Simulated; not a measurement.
# Cs2I6Pt, r2SCAN: a self-consistent calculation at fixed positions

Program: an electronic-structure code (development build), plane waves with its own PAW datasets. The cell is a known structure type with other elements put in, at an estimated volume. It was generated, and needn't be a real material.

## Input

Lengths are in Å, energies in eV and positions fractional. Keys for the starting density, mixing and convergence are left out.

```yaml
crystal:
  lattice:
    - [0.0, 5.571988, 5.571988]
    - [5.571988, 0.0, 5.571988]
    - [5.571988, 5.571988, 0.0]
  atoms:
    - { symbol: Cs, position: [0.25, 0.25, 0.25] }
    - { symbol: Cs, position: [0.75, 0.75, 0.75] }
    - { symbol: I, position: [0.2392, 0.2392, 0.7608] }
    - { symbol: I, position: [0.7608, 0.7608, 0.2392] }
    - { symbol: I, position: [0.7608, 0.2392, 0.2392] }
    - { symbol: I, position: [0.2392, 0.7608, 0.7608] }
    - { symbol: I, position: [0.2392, 0.7608, 0.2392] }
    - { symbol: I, position: [0.7608, 0.2392, 0.7608] }
    - { symbol: Pt, position: [0.0, 0.0, 0.0] }
kpoints:
  mp_grid: { grid: [3, 3, 3], shift: [0.0, 0.0, 0.0] }
magnetization:
  spin_polarized: false
scf:
  occupations: { method: gaussian, width: 0.1005 }
  lower_state_search: "off"
hamiltonian:
  pseudopotentials: { kind: paw }
  xc: r2scan
basis:
  ecutwfc: 500
```

## Result

- Free energy: -69085.3328 eV per cell, -7676.1481 eV per atom (its zero depends on the PAW datasets)
- Energy extrapolated to zero smearing: -69085.3328 eV per cell
- Valence electrons: 138
- k-points at the start of the run: 4
- Spin: not polarised

Electrons near each atom are the smooth valence density's integral over a sphere (radii in Å: Cs 1.40, I 1.40, Pt 1.40). The spheres may overlap, only waves up to 11 Å⁻¹ are summed, and the values aren't ionic charges.

| Atom | Electrons |
|---|---|
| Cs 1 | 6.70 |
| Cs 2 | 6.70 |
| I 3 | 15.12 |
| I 4 | 15.12 |
| I 5 | 15.12 |
| I 6 | 15.12 |
| I 7 | 15.12 |
| I 8 | 15.12 |
| Pt 9 | 17.01 |

Long-wave Fourier components of the smooth valence density, as its integral over the cell times exp(-iG·r), in electrons:

| h k l | d, Å | Re | Im |
|---|---|---|---|
| 0 0 1 | 6.434 | 22.0 | 0.00 |
| 0 1 0 | 6.434 | 22.0 | 0.00 |
| 1 0 0 | 6.434 | 22.0 | 0.00 |
| 1 1 1 | 6.434 | 22.0 | 0.00 |
| 0 1 1 | 5.572 | 31.5 | 0.00 |
| 1 0 1 | 5.572 | 31.5 | 0.00 |
| 1 1 0 | 5.572 | 31.5 | 0.00 |
| 1 2 1 | 3.940 | -2.10 | 0.00 |
| 2 1 1 | 3.940 | -2.10 | 0.00 |
| 0 1 -1 | 3.940 | -2.10 | 0.00 |
| 1 0 -1 | 3.940 | -2.10 | 0.00 |
| 1 1 2 | 3.940 | -2.10 | 0.00 |
| 1 -1 0 | 3.940 | -2.10 | 0.00 |
| 0 1 2 | 3.360 | 10.4 | 0.00 |

This state isn't known to be the ground state.
